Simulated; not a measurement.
# Cu2Si2Sm2, r2SCAN: a self-consistent calculation at fixed positions

Program: an electronic-structure code (development build), plane waves with its own PAW datasets. The cell matches entry 1542216 of the Crystallography Open Database, at 0.971 times its volume per atom.

## Input

Lengths are in Å, energies in eV and positions fractional. Keys for the starting density, mixing and convergence are left out.

```yaml
crystal:
  lattice:
    - [4.144637, 0.0, 0.0]
    - [-2.072319, 3.589365, 0.0]
    - [0.0, 0.0, 7.595035]
  atoms:
    - { symbol: Cu, position: [0.3333, 0.6667, 0.25] }
    - { symbol: Cu, position: [0.6666, 0.3333, 0.75] }
    - { symbol: Si, position: [0.3333, 0.6667, 0.75] }
    - { symbol: Si, position: [0.6666, 0.3333, 0.25] }
    - { symbol: Sm, position: [0.0, 0.0, 0.0] }
    - { symbol: Sm, position: [0.0, 0.0, 0.5] }
kpoints:
  mp_grid: { grid: [5, 5, 3], shift: [0.0, 0.0, 0.0] }
magnetization:
  spin_polarized: false
scf:
  occupations: { method: fermi_dirac }
  lower_state_search: standard
hamiltonian:
  pseudopotentials: { kind: paw }
  xc: r2scan
basis:
  ecutwfc: 500
```

## Result

- Free energy: -31050.4480 eV per cell, -5175.0747 eV per atom (its zero depends on the PAW datasets)
- Energy extrapolated to zero smearing: -31050.2498 eV per cell
- Valence electrons: 78
- k-points at the start of the run: 18
- Spin: not polarised

Electrons near each atom are the smooth valence density's integral over a sphere (radii in Å: Cu 1.40, Si 1.40, Sm 1.40). The spheres may overlap, only waves up to 11 Å⁻¹ are summed, and the values aren't ionic charges.

| Atom | Electrons |
|---|---|
| Cu 1 | 18.82 |
| Cu 2 | 18.82 |
| Si 3 | 3.50 |
| Si 4 | 3.50 |
| Sm 5 | 13.73 |
| Sm 6 | 13.73 |

Long-wave Fourier components of the smooth valence density, as its integral over the cell times exp(-iG·r), in electrons:

| h k l | d, Å | Re | Im |
|---|---|---|---|
| 0 0 2 | 3.797 | -14.6 | 0.00 |
| 0 1 0 | 3.589 | 2.81 | 0.00 |
| 1 0 0 | 3.589 | 2.79 | -0.01 |
| 1 -1 0 | 3.589 | 2.79 | -0.01 |
| 0 1 1 | 3.245 | 23.7 | 0.00 |
| 0 1 -1 | 3.245 | -23.7 | 0.00 |
| 1 0 1 | 3.245 | -23.7 | -0.01 |
| 1 0 -1 | 3.245 | 23.7 | 0.01 |
| 1 -1 1 | 3.245 | 23.7 | 0.01 |
| 1 -1 -1 | 3.245 | -23.7 | -0.01 |
| 0 1 2 | 2.608 | 29.1 | 0.00 |
| 0 1 -2 | 2.608 | 29.1 | 0.00 |
| 1 0 2 | 2.608 | 29.1 | 0.00 |
| 1 0 -2 | 2.608 | 29.1 | 0.00 |

This state isn't known to be the ground state.
